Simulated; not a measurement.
# Y4Au2P4O2, r2SCAN: a self-consistent calculation at fixed positions

Program: an electronic-structure code (development build), plane waves with its own PAW datasets. The cell is a known structure type with other elements put in, at an estimated volume. It was generated, and needn't be a real material.

## Input

Lengths are in Å, energies in eV and positions fractional. Keys for the starting density, mixing and convergence are left out.

```yaml
crystal:
  lattice:
    - [0.0, 4.140058, 0.0]
    - [7.362149, -2.070029, 0.0]
    - [-0.997915, 2.070029, -7.352248]
  atoms:
    - { symbol: "Y", position: [0.13209, 0.95247, 0.68829] }
    - { symbol: "Y", position: [0.86791, 0.04753, 0.31171] }
    - { symbol: "Y", position: [0.17322, 0.61468, 0.26824] }
    - { symbol: "Y", position: [0.82678, 0.38532, 0.73176] }
    - { symbol: Au, position: [0.4117, 0.69816, 0.87476] }
    - { symbol: Au, position: [0.5883, 0.30184, 0.12524] }
    - { symbol: P, position: [0.1487, 0.2689, 0.9715] }
    - { symbol: P, position: [0.8513, 0.7311, 0.0285] }
    - { symbol: P, position: [0.5495, 0.646, 0.547] }
    - { symbol: P, position: [0.4505, 0.354, 0.453] }
    - { symbol: O, position: [0.277, 0.9241, 0.3701] }
    - { symbol: O, position: [0.723, 0.0759, 0.6299] }
kpoints:
  mp_grid: { grid: [5, 3, 3], shift: [0.0, 0.5, 0.5] }
magnetization:
  spin_polarized: false
scf:
  occupations: { method: fermi_dirac, width: 0.0213 }
  lower_state_search: "off"
hamiltonian:
  pseudopotentials: { kind: paw }
  xc: r2scan
basis:
  ecutwfc: 500
```

## Result

- Free energy: -45956.8843 eV per cell, -3829.7404 eV per atom (its zero depends on the PAW datasets)
- Energy extrapolated to zero smearing: -45956.8830 eV per cell
- Valence electrons: 114
- k-points at the start of the run: 23
- Spin: not polarised

Electrons near each atom are the smooth valence density's integral over a sphere (radii in Å: Y 1.40, Au 1.40, P 1.39, O 0.95). The spheres may overlap, only waves up to 11 Å⁻¹ are summed, and the values aren't ionic charges.

| Atom | Electrons |
|---|---|
| Y 1 | 8.80 |
| Y 2 | 8.80 |
| Y 3 | 8.84 |
| Y 4 | 8.84 |
| Au 5 | 18.19 |
| Au 6 | 18.19 |
| P 7 | 4.85 |
| P 8 | 4.85 |
| P 9 | 4.85 |
| P 10 | 4.85 |
| O 11 | 5.72 |
| O 12 | 5.72 |

Long-wave Fourier components of the smooth valence density, as its integral over the cell times exp(-iG·r), in electrons:

| h k l | d, Å | Re | Im |
|---|---|---|---|
| 0 0 1 | 7.352 | 7.73 | 0.00 |
| 0 1 0 | 7.295 | -3.19 | 0.00 |
| 0 1 -1 | 5.566 | -3.37 | 0.00 |
| 0 1 1 | 4.862 | -26.4 | 0.00 |
| 1 0 0 | 3.880 | -12.3 | 0.00 |
| 1 -1 1 | 3.880 | -12.3 | 0.00 |
| 1 0 1 | 3.809 | -10.7 | 0.00 |
| 1 -1 0 | 3.809 | -10.7 | 0.00 |
| 0 0 2 | 3.676 | -13.0 | 0.00 |
| 0 2 0 | 3.648 | -10.0 | 0.00 |
| 0 1 -2 | 3.476 | 22.2 | 0.00 |
| 0 2 -1 | 3.458 | -25.8 | 0.00 |
| 1 0 -1 | 3.148 | -11.5 | 0.00 |
| 1 -1 2 | 3.148 | -11.5 | 0.00 |

This state isn't known to be the ground state.
